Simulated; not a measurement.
# In3GeSr2P4, a composed functional: a self-consistent calculation at fixed positions

Program: an electronic-structure code (development build), plane waves with its own PAW datasets. The cell is a crystal's, with a point defect. It was generated, and needn't be a real material.

## Input

Lengths are in Å, energies in eV and positions fractional. Keys for the starting density, mixing and convergence are left out.

```yaml
crystal:
  lattice:
    - [1.999791, 3.551824, -0.018282]
    - [-2.093063, 3.605675, -0.06195]
    - [0.187302, -0.198684, 17.75951]
  atoms:
    - { symbol: In, position: [0.280764, 0.371144, 0.1717] }
    - { symbol: Ge, position: [0.682566, 0.697389, 0.682087] }
    - { symbol: In, position: [0.289902, 0.307736, 0.320091] }
    - { symbol: In, position: [0.66488, 0.667636, 0.824126] }
    - { symbol: Sr, position: [0.862741, 0.998756, 0.006738] }
    - { symbol: Sr, position: [0.054234, 0.972698, 0.495491] }
    - { symbol: P, position: [0.329665, 0.341136, 0.605158] }
    - { symbol: P, position: [0.593946, 0.702703, 0.112013] }
    - { symbol: P, position: [0.399552, 0.310372, 0.893449] }
    - { symbol: P, position: [0.622609, 0.689954, 0.389849] }
kpoints:
  mp_grid: { grid: [5, 5, 1], shift: [0.5, 0.5, 0.5] }
magnetization:
  spin_polarized: false
scf:
  occupations: { method: fermi_dirac }
  lower_state_search: "off"
hamiltonian:
  pseudopotentials: { kind: paw }
  xc: { exchange: rpw86, correlation: none }
basis:
  ecutwfc: 420
```

## Result

- Free energy: -31082.1133 eV per cell, -3108.2113 eV per atom (its zero depends on the PAW datasets)
- Energy extrapolated to zero smearing: -31082.0534 eV per cell
- Valence electrons: 93
- k-points at the start of the run: 13
- Spin: not polarised

Electrons near each atom are the smooth valence density's integral over a sphere (radii in Å: In 1.40, Ge 1.40, Sr 1.40, P 1.39). The spheres may overlap, only waves up to 11 Å⁻¹ are summed, and the values aren't ionic charges.

| Atom | Electrons |
|---|---|
| In 1 | 11.59 |
| Ge 2 | 12.70 |
| In 3 | 11.53 |
| In 4 | 11.55 |
| Sr 5 | 8.16 |
| Sr 6 | 8.10 |
| P 7 | 4.37 |
| P 8 | 4.65 |
| P 9 | 4.59 |
| P 10 | 4.60 |

Long-wave Fourier components of the smooth valence density, as its integral over the cell times exp(-iG·r), in electrons:

| h k l | d, Å | Re | Im |
|---|---|---|---|
| 0 0 1 | 17.753 | 0.52 | 0.27 |
| 0 0 2 | 8.877 | -8.77 | -1.28 |
| 0 0 3 | 5.918 | 0.57 | -2.93 |
| 0 0 4 | 4.438 | -8.78 | 1.09 |
| 0 1 0 | 3.592 | -9.87 | 4.52 |
| 1 1 0 | 3.577 | -18.6 | 0.51 |
| 0 0 5 | 3.551 | -4.13 | -1.02 |
| 0 1 -1 | 3.541 | 21.1 | -1.75 |
| 1 1 -1 | 3.522 | -17.4 | 6.47 |
| 1 0 0 | 3.513 | -10.9 | 2.06 |
| 0 1 1 | 3.501 | -23.9 | -0.98 |
| 1 1 1 | 3.492 | 18.7 | 5.73 |
| 1 0 1 | 3.450 | -28.0 | 0.93 |
| 1 0 -1 | 3.441 | 23.1 | 9.24 |

This state isn't known to be the ground state.
